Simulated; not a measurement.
# N4P2Li2, a composed functional: a self-consistent calculation at fixed positions

Program: an electronic-structure code (development build), plane waves with its own PAW datasets. The cell is strained, with displaced atoms. It was generated, and needn't be a real material.

## Input

Lengths are in Å, energies in eV and positions fractional. Keys for the starting density, mixing and convergence are left out.

```yaml
crystal:
  lattice:
    - [0.006364, 4.557191, 0.002129]
    - [4.55559, 0.006364, 0.004328]
    - [2.27761, 2.280122, -3.547508]
  atoms:
    - { symbol: "N", position: [0.357533, 0.230424, 0.78284] }
    - { symbol: "N", position: [0.728101, 0.114973, 0.232068] }
    - { symbol: "N", position: [0.85841, 0.946776, 0.774045] }
    - { symbol: "N", position: [0.073461, 0.613026, 0.275259] }
    - { symbol: P, position: [0.983559, 0.967802, 0.024486] }
    - { symbol: P, position: [0.711606, 0.217723, 0.560834] }
    - { symbol: Li, position: [0.524589, 0.493545, 0.967946] }
    - { symbol: Li, position: [0.255738, 0.776024, 0.470984] }
kpoints:
  mp_grid: { grid: [5, 5, 5], shift: [0.0, 0.0, 0.0] }
magnetization:
  spin_polarized: false
scf:
  occupations: { method: fermi_dirac }
  lower_state_search: "off"
hamiltonian:
  pseudopotentials: { kind: paw }
  xc:
    exchange: { pbe: { weight: 1.0, kappa: 0.505, mu: 0.1783 } }
    correlation: lyp
basis:
  ecutwfc: 420
```

## Result

- Free energy: -3427.3962 eV per cell, -428.4245 eV per atom (its zero depends on the PAW datasets)
- Energy extrapolated to zero smearing: -3427.3962 eV per cell
- Valence electrons: 36
- k-points at the start of the run: 63
- Spin: not polarised

Electrons near each atom are the smooth valence density's integral over a sphere (radii in Å: N 1.02, P 1.39, Li 1.40). The spheres may overlap, only waves up to 11 Å⁻¹ are summed, and the values aren't ionic charges.

| Atom | Electrons |
|---|---|
| N 1 | 5.64 |
| N 2 | 5.36 |
| N 3 | 5.51 |
| N 4 | 5.15 |
| P 5 | 8.40 |
| P 6 | 7.67 |
| Li 7 | 3.28 |
| Li 8 | 3.44 |

Long-wave Fourier components of the smooth valence density, as the integral over the cell of the density times exp(-iG·r), in electrons:

| h k l | d, Å | Re | Im |
|---|---|---|---|
| 0 1 0 | 3.838 | 5.40 | -2.61 |
| 1 0 0 | 3.837 | 2.74 | 3.00 |
| 1 0 1 | 3.834 | 1.02 | -2.88 |
| 0 1 1 | 3.831 | 4.90 | 2.75 |
| 0 0 1 | 3.551 | 1.37 | 0.44 |
| 1 1 1 | 3.226 | 1.06 | -1.40 |
| 1 -1 0 | 3.217 | -0.67 | -0.07 |
| 1 1 0 | 2.390 | 3.83 | 9.35 |
| 1 1 2 | 2.385 | 4.07 | -9.69 |
| 1 -1 1 | 2.385 | 7.52 | 9.37 |
| 1 -1 -1 | 2.383 | 3.97 | -9.32 |
| 2 0 1 | 2.279 | -4.07 | 1.15 |
| 0 2 1 | 2.278 | -1.78 | -0.60 |
| 0 1 -1 | 2.102 | -2.62 | -3.98 |

This state isn't known to be the ground state.
